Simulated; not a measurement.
# Pr6In2N2, PBE: a self-consistent calculation at fixed positions

Program: an electronic-structure code (development build), plane waves with its own PAW datasets. The cell is strained, with displaced atoms. It was generated, and needn't be a real material.

## Input

Lengths are in Å, energies in eV and positions fractional. Keys for the starting density, mixing and convergence are left out.

```yaml
crystal:
  lattice:
    - [10.227617, 0.035368, 0.01601]
    - [0.017684, 5.147073, -0.014151]
    - [0.008005, -0.014151, 5.098813]
  atoms:
    - { symbol: Pr, position: [0.235808, 0.490331, 0.008685] }
    - { symbol: Pr, position: [0.732152, 0.488303, 0.04302] }
    - { symbol: Pr, position: [0.011212, 0.473763, 0.452648] }
    - { symbol: Pr, position: [0.494186, 0.509415, 0.504427] }
    - { symbol: Pr, position: [0.23537, 0.006, 0.496923] }
    - { symbol: Pr, position: [0.748925, 0.052993, 0.504909] }
    - { symbol: In, position: [0.033186, 0.972236, 0.05217] }
    - { symbol: In, position: [0.498351, 0.061532, 0.038208] }
    - { symbol: "N", position: [0.26459, 0.534333, 0.442708] }
    - { symbol: "N", position: [0.735083, 0.483558, 0.523419] }
kpoints:
  mp_grid: { grid: [2, 4, 4], shift: [0.5, 0.0, 0.0] }
magnetization:
  spin_polarized: false
scf:
  occupations: { method: fermi_dirac }
  lower_state_search: "off"
hamiltonian:
  pseudopotentials: { kind: paw }
  xc: pbe
basis:
  ecutwfc: 420
```

## Result

- Free energy: -53574.8547 eV per cell, -5357.4855 eV per atom (its zero depends on the PAW datasets)
- Energy extrapolated to zero smearing: -53573.6240 eV per cell
- Valence electrons: 114
- k-points at the start of the run: 16
- Spin: not polarised

Electrons near each atom are the smooth valence density's integral over a sphere (radii in Å: Pr 1.40, In 1.40, N 1.02). The spheres may overlap, only waves up to 11 Å⁻¹ are summed, and the values aren't ionic charges.

| Atom | Electrons |
|---|---|
| Pr 1 | 10.55 |
| Pr 2 | 10.46 |
| Pr 3 | 10.47 |
| Pr 4 | 10.48 |
| Pr 5 | 10.48 |
| Pr 6 | 10.52 |
| In 7 | 11.52 |
| In 8 | 11.46 |
| N 9 | 4.80 |
| N 10 | 4.78 |

Long-wave Fourier components of the smooth valence density, as its integral over the cell times exp(-iG·r), in electrons:

| h k l | d, Å | Re | Im |
|---|---|---|---|
| 1 0 0 | 10.227 | -0.44 | -3.95 |
| 0 1 0 | 5.147 | -7.65 | -7.47 |
| 2 0 0 | 5.114 | -6.77 | -10.4 |
| 0 0 1 | 5.099 | -6.88 | -12.4 |
| 1 1 0 | 4.610 | 6.56 | 1.87 |
| 1 -1 0 | 4.585 | -2.06 | -5.29 |
| 1 0 1 | 4.569 | -1.82 | -5.09 |
| 1 0 -1 | 4.557 | 1.44 | 1.53 |
| 2 1 0 | 3.640 | 9.99 | -0.94 |
| 0 1 -1 | 3.632 | 10.2 | -0.05 |
| 2 0 1 | 3.616 | 8.78 | -7.60 |
| 2 -1 0 | 3.615 | 10.1 | -1.85 |
| 0 1 1 | 3.612 | 9.37 | 0.47 |
| 2 0 -1 | 3.605 | 12.0 | -0.50 |

This state isn't known to be the ground state.
